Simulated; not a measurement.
# SiCs2CoF5, LDA with spin-orbit coupling: a self-consistent calculation at fixed positions

Program: an electronic-structure code (development build), plane waves with its own PAW datasets. The cell is a crystal's, with a point defect. It was generated, and needn't be a real material.

## Input

Lengths are in Å, energies in eV and positions fractional. Keys for the starting density, mixing and convergence are left out.

```yaml
crystal:
  lattice:
    - [0.022341, 4.434214, 4.432486]
    - [4.362287, 0.050148, 4.404678]
    - [4.393427, 4.437545, 0.019009]
  atoms:
    - { symbol: Si, position: [0.014005, 0.989622, 0.994417] }
    - { symbol: Cs, position: [0.23136, 0.252232, 0.27309] }
    - { symbol: Cs, position: [0.78429, 0.722453, 0.743988] }
    - { symbol: Co, position: [0.799732, 0.193633, 0.223546] }
    - { symbol: F, position: [0.210038, 0.809081, 0.189309] }
    - { symbol: F, position: [0.17743, 0.779177, 0.823984] }
    - { symbol: F, position: [0.782889, 0.217056, 0.761121] }
    - { symbol: F, position: [0.184657, 0.23748, 0.812101] }
    - { symbol: F, position: [0.814544, 0.801391, 0.221343] }
kpoints:
  mp_grid: { grid: [4, 4, 4], shift: [0.0, 0.5, 0.5] }
magnetization:
  noncollinear: true
  spin_orbit: true
scf:
  occupations: { method: gaussian, width: 0.0951 }
hamiltonian:
  pseudopotentials: { kind: paw_fr }
  xc: lda
basis:
  ecutwfc: 420
```

## Result

- Free energy: -20661.3409 eV per cell, -2295.7045 eV per atom (its zero depends on the PAW datasets)
- Energy extrapolated to zero smearing: -20661.3148 eV per cell
- Valence electrons: 74
- k-points at the start of the run: 32
- Spin: spinor wavefunctions, with every site's spin moment under 0.01 μB

Electrons near each atom are the smooth valence density's integral over a sphere (radii in Å: Si 1.40, Cs 1.40, Co 1.39, F 0.96). The spheres may overlap, only waves up to 11 Å⁻¹ are summed, and the values aren't ionic charges.

| Atom | Electrons |
|---|---|
| Si 1 | 6.51 |
| Cs 2 | 6.68 |
| Cs 3 | 6.70 |
| Co 4 | 16.70 |
| F 5 | 6.74 |
| F 6 | 6.76 |
| F 7 | 6.64 |
| F 8 | 6.68 |
| F 9 | 6.75 |

Long-wave Fourier components of the smooth valence density, as its integral over the cell times exp(-iG·r), in electrons:

| h k l | d, Å | Re | Im |
|---|---|---|---|
| 1 1 1 | 5.110 | 13.1 | -9.22 |
| 0 0 1 | 5.081 | 13.2 | -8.97 |
| 1 0 0 | 5.076 | 19.8 | 8.58 |
| 0 1 0 | 5.033 | 13.9 | -8.59 |
| 1 0 1 | 4.410 | 13.7 | -4.49 |
| 1 1 0 | 4.409 | 14.7 | 2.44 |
| 0 1 1 | 4.366 | -1.08 | -5.65 |
| 2 1 1 | 3.135 | 7.40 | 0.20 |
| 1 1 2 | 3.122 | -8.43 | -8.20 |
| 1 0 -1 | 3.106 | -5.01 | -0.70 |
| 0 1 -1 | 3.102 | 6.10 | 7.25 |
| 1 2 1 | 3.099 | -6.76 | -1.23 |
| 1 -1 0 | 3.084 | -6.32 | 4.28 |
| 2 1 2 | 2.673 | 1.21 | -10.0 |

A later search on this cell and these settings reached a lower state, so the state above isn't the ground state.
